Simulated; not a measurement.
# Tl2Au2P2Se6, PBE: a self-consistent calculation at fixed positions

Program: an electronic-structure code (development build), plane waves with its own PAW datasets. The cell is strained, with displaced atoms. It was generated, and needn't be a real material.

## Input

Lengths are in Å, energies in eV and positions fractional. Keys for the starting density, mixing and convergence are left out.

```yaml
crystal:
  lattice:
    - [6.024991, 3.467027, -0.088664]
    - [6.042338, -3.496653, -0.020948]
    - [-1.836226, -3.409185, -7.113309]
  atoms:
    - { symbol: Tl, position: [0.087747, 0.271744, 0.751949] }
    - { symbol: Tl, position: [0.980992, 0.707722, 0.241206] }
    - { symbol: Au, position: [0.244587, 0.747948, 0.968491] }
    - { symbol: Au, position: [0.71797, 0.252456, 0.979887] }
    - { symbol: P, position: [0.337897, 0.07502, 0.332064] }
    - { symbol: P, position: [0.640649, 0.961673, 0.662477] }
    - { symbol: Se, position: [0.473819, 0.198822, 0.194185] }
    - { symbol: Se, position: [0.630273, 0.750825, 0.804337] }
    - { symbol: Se, position: [0.049242, 0.77081, 0.710672] }
    - { symbol: Se, position: [0.471823, 0.684901, 0.353995] }
    - { symbol: Se, position: [0.002687, 0.191359, 0.329745] }
    - { symbol: Se, position: [0.480354, 0.329371, 0.665297] }
kpoints:
  mp_grid: { grid: [4, 3, 3], shift: [0.0, 0.5, 0.0] }
magnetization:
  spin_polarized: false
scf:
  occupations: { method: fermi_dirac, width: 0.0591 }
  lower_state_search: "off"
hamiltonian:
  pseudopotentials: { kind: paw }
  xc: pbe
basis:
  ecutwfc: 420
```

## Result

- Free energy: -83509.9976 eV per cell, -6959.1665 eV per atom (its zero depends on the PAW datasets)
- Energy extrapolated to zero smearing: -83509.9974 eV per cell
- Valence electrons: 170
- k-points at the start of the run: 19
- Spin: not polarised

Electrons near each atom are the smooth valence density's integral over a sphere (radii in Å: Tl 1.40, Au 1.40, P 1.39, Se 1.40). The spheres may overlap, only waves up to 11 Å⁻¹ are summed, and the values aren't ionic charges.

| Atom | Electrons |
|---|---|
| Tl 1 | 11.14 |
| Tl 2 | 11.15 |
| Au 3 | 18.36 |
| Au 4 | 17.89 |
| P 5 | 5.15 |
| P 6 | 5.42 |
| Se 7 | 15.10 |
| Se 8 | 15.41 |
| Se 9 | 16.16 |
| Se 10 | 14.95 |
| Se 11 | 15.23 |
| Se 12 | 15.27 |

Long-wave Fourier components of the smooth valence density, as its integral over the cell times exp(-iG·r), in electrons:

| h k l | d, Å | Re | Im |
|---|---|---|---|
| 0 0 1 | 7.163 | 13.5 | 7.94 |
| 1 1 0 | 5.856 | 22.7 | 9.55 |
| 0 1 0 | 5.819 | 1.29 | 1.16 |
| 1 0 -1 | 5.744 | 3.21 | 4.55 |
| 1 0 0 | 5.324 | -11.3 | -5.49 |
| 0 1 1 | 5.267 | -11.2 | -4.62 |
| 1 1 -1 | 5.188 | 27.0 | 9.66 |
| 1 1 1 | 4.077 | 5.35 | 7.03 |
| 0 1 -1 | 4.016 | 14.1 | 7.73 |
| 1 0 -2 | 3.943 | -6.74 | -2.06 |
| 0 0 2 | 3.581 | -37.7 | 13.2 |
| 1 0 1 | 3.553 | -6.63 | 6.72 |
| 0 1 2 | 3.502 | -20.7 | -2.19 |
| 1 2 0 | 3.490 | -2.97 | 1.16 |

This state isn't known to be the ground state.
